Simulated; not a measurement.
# Si4Ta4Ir4, PBE: a self-consistent calculation at fixed positions

Program: an electronic-structure code (development build), plane waves with its own PAW datasets. The cell is strained, with displaced atoms. It was generated, and needn't be a real material.

## Input

Lengths are in Å, energies in eV and positions fractional. Keys for the starting density, mixing and convergence are left out.

```yaml
crystal:
  lattice:
    - [6.245421, 0.021622, -0.066402]
    - [0.012831, 3.813841, 0.050359]
    - [-0.075629, 0.09665, 7.267272]
  atoms:
    - { symbol: Si, position: [0.730142, 0.255696, 0.379577] }
    - { symbol: Si, position: [0.777382, 0.757722, 0.884055] }
    - { symbol: Si, position: [0.235686, 0.259003, 0.126163] }
    - { symbol: Si, position: [0.261579, 0.76234, 0.609601] }
    - { symbol: Ta, position: [0.973296, 0.255193, 0.673478] }
    - { symbol: Ta, position: [0.521677, 0.752352, 0.168732] }
    - { symbol: Ta, position: [0.470795, 0.268051, 0.822254] }
    - { symbol: Ta, position: [0.012783, 0.724358, 0.322324] }
    - { symbol: Ir, position: [0.349941, 0.251783, 0.427779] }
    - { symbol: Ir, position: [0.151512, 0.754501, 0.936329] }
    - { symbol: Ir, position: [0.866256, 0.240668, 0.064118] }
    - { symbol: Ir, position: [0.631887, 0.745677, 0.55583] }
kpoints:
  mp_grid: { grid: [3, 5, 3], shift: [0.5, 0.0, 0.5] }
magnetization:
  spin_polarized: false
scf:
  occupations: { method: fermi_dirac }
  lower_state_search: "off"
hamiltonian:
  pseudopotentials: { kind: paw }
  xc: pbe
basis:
  ecutwfc: 420
```

## Result

- Free energy: -90022.4897 eV per cell, -7501.8741 eV per atom (its zero depends on the PAW datasets)
- Energy extrapolated to zero smearing: -90022.4381 eV per cell
- Valence electrons: 136
- k-points at the start of the run: 23
- Spin: not polarised

Electrons near each atom are the smooth valence density's integral over a sphere (radii in Å: Si 1.40, Ta 1.40, Ir 1.40). The spheres may overlap, only waves up to 11 Å⁻¹ are summed, and the values aren't ionic charges.

| Atom | Electrons |
|---|---|
| Si 1 | 4.38 |
| Si 2 | 4.32 |
| Si 3 | 4.54 |
| Si 4 | 4.38 |
| Ta 5 | 11.24 |
| Ta 6 | 11.28 |
| Ta 7 | 11.20 |
| Ta 8 | 11.31 |
| Ir 9 | 16.54 |
| Ir 10 | 16.47 |
| Ir 11 | 16.50 |
| Ir 12 | 16.45 |

Long-wave Fourier components of the smooth valence density, as the integral over the cell of the density times exp(-iG·r), in electrons:

| h k l | d, Å | Re | Im |
|---|---|---|---|
| 0 0 1 | 7.264 | 0.17 | -1.66 |
| 1 0 0 | 6.244 | 0.05 | -1.73 |
| 1 0 -1 | 4.786 | 14.2 | -0.44 |
| 1 0 1 | 4.686 | 15.1 | -1.06 |
| 0 1 0 | 3.813 | -1.81 | -0.04 |
| 0 0 2 | 3.632 | 14.5 | 0.88 |
| 0 1 1 | 3.414 | 6.64 | 0.25 |
| 0 1 -1 | 3.340 | -3.41 | 0.14 |
| 1 1 0 | 3.265 | -0.21 | -1.53 |
| 1 -1 0 | 3.244 | 0.55 | 2.13 |
| 1 0 -2 | 3.169 | -22.1 | 0.69 |
| 2 0 0 | 3.122 | 12.8 | 1.90 |
| 1 0 2 | 3.111 | 20.9 | -0.47 |
| 1 -1 -1 | 3.000 | -22.7 | 0.48 |

This state isn't known to be the ground state.
